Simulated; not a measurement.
# TbBi, PBE: a self-consistent calculation at fixed positions

Program: an electronic-structure code (development build), plane waves with its own PAW datasets. The cell matches entry 9008734 of the Crystallography Open Database, at 1.036 times its volume per atom.

## Input

Lengths are in Å, energies in eV and positions fractional. Keys for the starting density, mixing and convergence are left out.

```yaml
crystal:
  lattice:
    - [0.0, 3.176986, 3.176986]
    - [3.176986, 0.0, 3.176986]
    - [3.176986, 3.176986, 0.0]
  atoms:
    - { symbol: Tb, position: [0.0, 0.0, 0.0] }
    - { symbol: Bi, position: [0.5, 0.5, 0.5] }
kpoints:
  mp_grid: { grid: [5, 5, 5], shift: [0.0, 0.0, 0.0] }
magnetization:
  spin_polarized: false
scf:
  occupations: { method: fermi_dirac }
  lower_state_search: "off"
hamiltonian:
  pseudopotentials: { kind: paw }
  xc: pbe
basis:
  ecutwfc: 420
```

## Result

- Free energy: -22336.9349 eV per cell, -11168.4674 eV per atom (its zero depends on the PAW datasets)
- Energy extrapolated to zero smearing: -22336.5139 eV per cell
- Valence electrons: 34
- k-points at the start of the run: 10
- Spin: not polarised

Electrons near each atom are the smooth valence density's integral over a sphere (radii in Å: Tb 1.40, Bi 1.40). The spheres may overlap, only waves up to 11 Å⁻¹ are summed, and the values aren't ionic charges.

| Atom | Electrons |
|---|---|
| Tb 1 | 16.83 |
| Bi 2 | 13.04 |

Long-wave Fourier components of the smooth valence density, as its integral over the cell times exp(-iG·r), in electrons:

| h k l | d, Å | Re | Im |
|---|---|---|---|
| 0 0 1 | 3.668 | 3.67 | 0.00 |
| 0 1 0 | 3.668 | 3.67 | 0.00 |
| 1 0 0 | 3.668 | 3.67 | 0.00 |
| 1 1 1 | 3.668 | 3.67 | 0.00 |
| 0 1 1 | 3.177 | 20.5 | 0.00 |
| 1 0 1 | 3.177 | 20.5 | 0.00 |
| 1 1 0 | 3.177 | 20.5 | 0.00 |
| 0 1 -1 | 2.247 | 14.2 | 0.00 |
| 1 0 -1 | 2.247 | 14.2 | 0.00 |
| 1 1 2 | 2.247 | 14.2 | 0.00 |
| 1 2 1 | 2.247 | 14.2 | 0.00 |
| 1 -1 0 | 2.247 | 14.2 | 0.00 |
| 2 1 1 | 2.247 | 14.2 | 0.00 |
| 0 1 2 | 1.916 | 3.39 | 0.00 |

This state isn't known to be the ground state.
